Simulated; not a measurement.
# Te2Na2, a composed functional: a self-consistent calculation at fixed positions

Program: an electronic-structure code (development build), plane waves with its own PAW datasets. The cell is a known structure type with other elements put in, then strained and with its atoms displaced. It was generated, and needn't be a real material.

## Input

Lengths are in Å, energies in eV and positions fractional. Keys for the starting density, mixing and convergence are left out.

```yaml
crystal:
  lattice:
    - [0.124827, 3.882108, 3.80338]
    - [3.887168, 0.092741, 3.835466]
    - [3.892279, 3.919305, 0.08763]
  atoms:
    - { symbol: Te, position: [0.46938, 0.514822, 0.483517] }
    - { symbol: Te, position: [0.713484, 0.749759, 0.73968] }
    - { symbol: Na, position: [0.056126, 0.966738, 0.969995] }
    - { symbol: Na, position: [0.204022, 0.272541, 0.267324] }
kpoints:
  mp_grid: { grid: [4, 4, 4], shift: [0.0, 0.5, 0.0] }
magnetization:
  spin_polarized: false
scf:
  occupations: { method: fermi_dirac, width: 0.0446 }
  lower_state_search: "off"
hamiltonian:
  pseudopotentials: { kind: paw }
  xc:
    exchange: { pbe: { weight: 1.0, kappa: 1.126, mu: 0.1469 } }
    correlation: pbe
basis:
  ecutwfc: 420
```

## Result

- Free energy: -16789.2816 eV per cell, -4197.3204 eV per atom (its zero depends on the PAW datasets)
- Energy extrapolated to zero smearing: -16789.2688 eV per cell
- Valence electrons: 50
- k-points at the start of the run: 32
- Spin: not polarised

Electrons near each atom are the smooth valence density's integral over a sphere (radii in Å: Te 1.40, Na 1.40). The spheres may overlap, only waves up to 11 Å⁻¹ are summed, and the values aren't ionic charges.

| Atom | Electrons |
|---|---|
| Te 1 | 14.01 |
| Te 2 | 14.03 |
| Na 3 | 8.26 |
| Na 4 | 8.22 |

Long-wave Fourier components of the smooth valence density, as its integral over the cell times exp(-iG·r), in electrons:

| h k l | d, Å | Re | Im |
|---|---|---|---|
| 1 1 1 | 4.527 | -1.23 | -6.43 |
| 0 0 1 | 4.389 | -6.37 | 4.85 |
| 0 1 0 | 4.384 | -5.88 | 7.47 |
| 1 0 0 | 4.334 | -5.52 | -0.28 |
| 1 0 1 | 3.852 | 0.01 | -2.49 |
| 0 1 1 | 3.824 | -0.32 | 3.96 |
| 1 1 0 | 3.774 | 0.25 | -3.58 |
| 1 1 2 | 2.761 | 29.0 | 6.71 |
| 1 2 1 | 2.729 | 29.2 | 4.38 |
| 2 1 1 | 2.715 | 27.2 | 7.64 |
| 0 1 -1 | 2.678 | 29.2 | -2.24 |
| 1 -1 0 | 2.670 | 27.1 | 3.50 |
| 1 0 -1 | 2.645 | 27.5 | 1.29 |
| 2 1 2 | 2.355 | -3.33 | -3.92 |

This state isn't known to be the ground state.
